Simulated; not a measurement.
# Ir2CB2Ce, a composed functional: a self-consistent calculation at fixed positions

Program: an electronic-structure code (development build), plane waves with its own PAW datasets. The cell is strained, with displaced atoms. It was generated, and needn't be a real material.

## Input

Lengths are in Å, energies in eV and positions fractional. Keys for the starting density, mixing and convergence are left out.

```yaml
crystal:
  lattice:
    - [0.001315, 3.842409, 0.020495]
    - [3.875204, 0.001315, -0.007591]
    - [1.948473, 1.894288, -5.162637]
  atoms:
    - { symbol: Ir, position: [0.746174, 0.245894, 0.514793] }
    - { symbol: Ir, position: [0.226465, 0.738621, 0.516094] }
    - { symbol: C, position: [0.993648, 0.999565, 0.996495] }
    - { symbol: B, position: [0.133047, 0.123684, 0.707523] }
    - { symbol: B, position: [0.841324, 0.830059, 0.285349] }
    - { symbol: Ce, position: [0.49037, 0.530287, 0.998497] }
kpoints:
  mp_grid: { grid: [5, 5, 4], shift: [0.5, 0.0, 0.0] }
magnetization:
  spin_polarized: false
scf:
  occupations: { method: gaussian, width: 0.1056 }
  lower_state_search: "off"
hamiltonian:
  pseudopotentials: { kind: paw }
  xc: { exchange: b88, correlation: lda }
basis:
  ecutwfc: 420
```

## Result

- Free energy: -31376.3965 eV per cell, -5229.3994 eV per atom (its zero depends on the PAW datasets)
- Energy extrapolated to zero smearing: -31376.3842 eV per cell
- Valence electrons: 56
- k-points at the start of the run: 51
- Spin: not polarised

Electrons near each atom are the smooth valence density's integral over a sphere (radii in Å: Ir 1.40, C 1.06, B 1.15, Ce 1.40). The spheres may overlap, only waves up to 11 Å⁻¹ are summed, and the values aren't ionic charges.

| Atom | Electrons |
|---|---|
| Ir 1 | 16.40 |
| Ir 2 | 16.38 |
| C 3 | 4.24 |
| B 4 | 3.69 |
| B 5 | 3.42 |
| Ce 6 | 9.38 |

Long-wave Fourier components of the smooth valence density, as its integral over the cell times exp(-iG·r), in electrons:

| h k l | d, Å | Re | Im |
|---|---|---|---|
| 0 0 1 | 5.169 | -17.3 | 2.87 |
| 0 1 1 | 3.633 | -0.43 | 1.55 |
| 0 1 0 | 3.624 | -1.46 | 1.45 |
| 1 0 0 | 3.614 | 0.46 | 0.04 |
| 1 0 1 | 3.589 | -2.27 | 0.00 |
| 1 1 1 | 2.729 | -9.63 | -0.36 |
| 1 -1 0 | 2.728 | -9.69 | 0.20 |
| 0 0 2 | 2.584 | 20.1 | -3.22 |
| 0 1 2 | 2.580 | -3.42 | 0.34 |
| 1 0 -1 | 2.579 | -4.38 | -0.45 |
| 0 1 -1 | 2.570 | -2.72 | 0.47 |
| 1 0 2 | 2.552 | -2.26 | -0.43 |
| 1 -1 -1 | 2.423 | 19.7 | 2.84 |
| 1 1 0 | 2.418 | 19.6 | 1.61 |

This state isn't known to be the ground state.
